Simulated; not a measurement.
# Be3F6, PBEsol: a self-consistent calculation at fixed positions

Program: an electronic-structure code (development build), plane waves with its own PAW datasets. The cell is a known structure type with other elements put in, at an estimated volume, with no exact symmetry. It was generated, and needn't be a real material.

## Input

Lengths are in Å, energies in eV and positions fractional. Keys for the starting density, mixing and convergence are left out.

```yaml
crystal:
  lattice:
    - [2.50333761, 4.25958834, 0.04975976]
    - [-2.36970996, 4.18243825, 0.00471801]
    - [0.04945386, 0.0345346, 5.43290887]
  atoms:
    - { symbol: Be, position: [0.503533, 0.502189, 0.989365] }
    - { symbol: Be, position: [0.527574, 0.989486, 0.321476] }
    - { symbol: Be, position: [0.983185, 0.489127, 0.644038] }
    - { symbol: F, position: [0.188903, 0.212716, 0.501091] }
    - { symbol: F, position: [0.805488, 0.409109, 0.830976] }
    - { symbol: F, position: [0.590296, 0.175547, 0.18] }
    - { symbol: F, position: [0.790265, 0.794226, 0.49903] }
    - { symbol: F, position: [0.189346, 0.600167, 0.85188] }
    - { symbol: F, position: [0.417052, 0.804218, 0.180668] }
kpoints:
  mp_grid: { grid: [4, 4, 4], shift: [0.0, 0.0, 0.0] }
magnetization:
  spin_polarized: false
scf:
  occupations: { method: fermi_dirac }
  lower_state_search: "off"
hamiltonian:
  pseudopotentials: { kind: paw }
  xc: pbesol
basis:
  ecutwfc: 420
```

## Result

- Free energy: -5084.9207 eV per cell, -564.9912 eV per atom (its zero depends on the PAW datasets)
- Energy extrapolated to zero smearing: -5084.9207 eV per cell
- Valence electrons: 48
- k-points at the start of the run: 36
- Spin: not polarised

Electrons near each atom are the smooth valence density's integral over a sphere (radii in Å: Be 1.31, F 0.96). The spheres may overlap, only waves up to 11 Å⁻¹ are summed, and the values aren't ionic charges.

| Atom | Electrons |
|---|---|
| Be 1 | 4.29 |
| Be 2 | 7.14 |
| Be 3 | 6.17 |
| F 4 | 6.82 |
| F 5 | 6.82 |
| F 6 | 6.86 |
| F 7 | 6.83 |
| F 8 | 6.75 |
| F 9 | 6.81 |

Long-wave Fourier components of the smooth valence density, as its integral over the cell times exp(-iG·r), in electrons:

| h k l | d, Å | Re | Im |
|---|---|---|---|
| 0 0 1 | 5.432 | -0.54 | -0.95 |
| 1 0 0 | 4.277 | -3.10 | 0.76 |
| 1 1 0 | 4.219 | -6.69 | -0.50 |
| 0 1 0 | 4.162 | -2.97 | 0.57 |
| 1 0 1 | 3.397 | -6.36 | 12.7 |
| 1 1 1 | 3.352 | 13.6 | 2.05 |
| 1 0 -1 | 3.325 | -6.08 | -14.1 |
| 0 1 -1 | 3.319 | -6.96 | 13.8 |
| 1 1 -1 | 3.312 | 12.2 | 0.17 |
| 0 1 1 | 3.289 | -6.11 | -12.3 |
| 0 0 2 | 2.716 | -0.50 | 1.38 |
| 2 1 0 | 2.470 | -4.17 | -1.09 |
| 1 -1 0 | 2.435 | -6.30 | 1.27 |
| 1 2 0 | 2.403 | -5.07 | 1.26 |

This state isn't known to be the ground state.
